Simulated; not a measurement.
# Br2F8Rb2, PBE: a self-consistent calculation at fixed positions

Program: an electronic-structure code (development build), plane waves with its own PAW datasets. The cell is a slab in vacuum. It was generated, and needn't be a real material.

## Input

Lengths are in Å, energies in eV and positions fractional. Keys for the starting density, mixing and convergence are left out.

```yaml
crystal:
  lattice:
    - [6.322489, 0.0, 0.0]
    - [-0.047303, 6.281151, 0.0]
    - [0.0, 0.0, 19.77306759]
  atoms:
    - { symbol: Br, position: [0.754503, 0.214347, 0.4995009] }
    - { symbol: Br, position: [0.252402, 0.704389, 0.50249396] }
    - { symbol: F, position: [0.905026, 0.383429, 0.43423908] }
    - { symbol: F, position: [0.396822, 0.569639, 0.4323178] }
    - { symbol: F, position: [0.602203, 0.084907, 0.43320371] }
    - { symbol: F, position: [0.107201, 0.881923, 0.42987766] }
    - { symbol: F, position: [0.110127, 0.835372, 0.56632778] }
    - { symbol: F, position: [0.607711, 0.042485, 0.56967861] }
    - { symbol: F, position: [0.399269, 0.55536, 0.57012234] }
    - { symbol: F, position: [0.902378, 0.340307, 0.56970184] }
    - { symbol: Rb, position: [0.252938, 0.214857, 0.50257062] }
    - { symbol: Rb, position: [0.758603, 0.708033, 0.50013978] }
kpoints:
  mp_grid: { grid: [3, 3, 1], shift: [0.5, 0.5, 0.0] }
magnetization:
  spin_polarized: false
scf:
  occupations: { method: fermi_dirac }
  lower_state_search: "off"
hamiltonian:
  pseudopotentials: { kind: paw }
  xc: pbe
efield:
  axis: 3
  dipole_correction: true
  amplitude: -0.119
basis:
  ecutwfc: 420
```

## Result

- Free energy: -18562.8080 eV per cell, -1546.9007 eV per atom (its zero depends on the PAW datasets)
- Energy extrapolated to zero smearing: -18562.8080 eV per cell
- Valence electrons: 88
- k-points at the start of the run: 5
- Spin: not polarised

Electrons near each atom are the smooth valence density's integral over a sphere (radii in Å: Br 1.40, F 0.96, Rb 1.40). The spheres may overlap, only waves up to 11 Å⁻¹ are summed, and the values aren't ionic charges.

| Atom | Electrons |
|---|---|
| Br 1 | 6.88 |
| Br 2 | 7.02 |
| F 3 | 6.66 |
| F 4 | 6.69 |
| F 5 | 6.70 |
| F 6 | 6.62 |
| F 7 | 6.75 |
| F 8 | 6.64 |
| F 9 | 6.67 |
| F 10 | 6.70 |
| Rb 11 | 7.54 |
| Rb 12 | 7.54 |

Long-wave Fourier components of the smooth valence density, as its integral over the cell times exp(-iG·r), in electrons:

| h k l | d, Å | Re | Im |
|---|---|---|---|
| 0 0 1 | 19.773 | -81.8 | 0.45 |
| 0 0 2 | 9.886 | 64.7 | -0.74 |
| 0 0 3 | 6.591 | -40.5 | 0.77 |
| 1 0 0 | 6.322 | 0.41 | -0.65 |
| 0 1 0 | 6.281 | -0.95 | -0.05 |
| 1 0 1 | 6.022 | -0.57 | 0.35 |
| 1 0 -1 | 6.022 | -0.28 | 0.78 |
| 0 1 1 | 5.986 | 0.72 | 0.03 |
| 0 1 -1 | 5.986 | 1.10 | 0.11 |
| 1 0 2 | 5.326 | 0.63 | -0.01 |
| 1 0 -2 | 5.326 | 0.31 | -0.66 |
| 0 1 2 | 5.302 | -0.39 | -0.12 |
| 0 1 -2 | 5.302 | -1.23 | -0.13 |
| 0 0 4 | 4.943 | 14.8 | -0.54 |

This state isn't known to be the ground state.
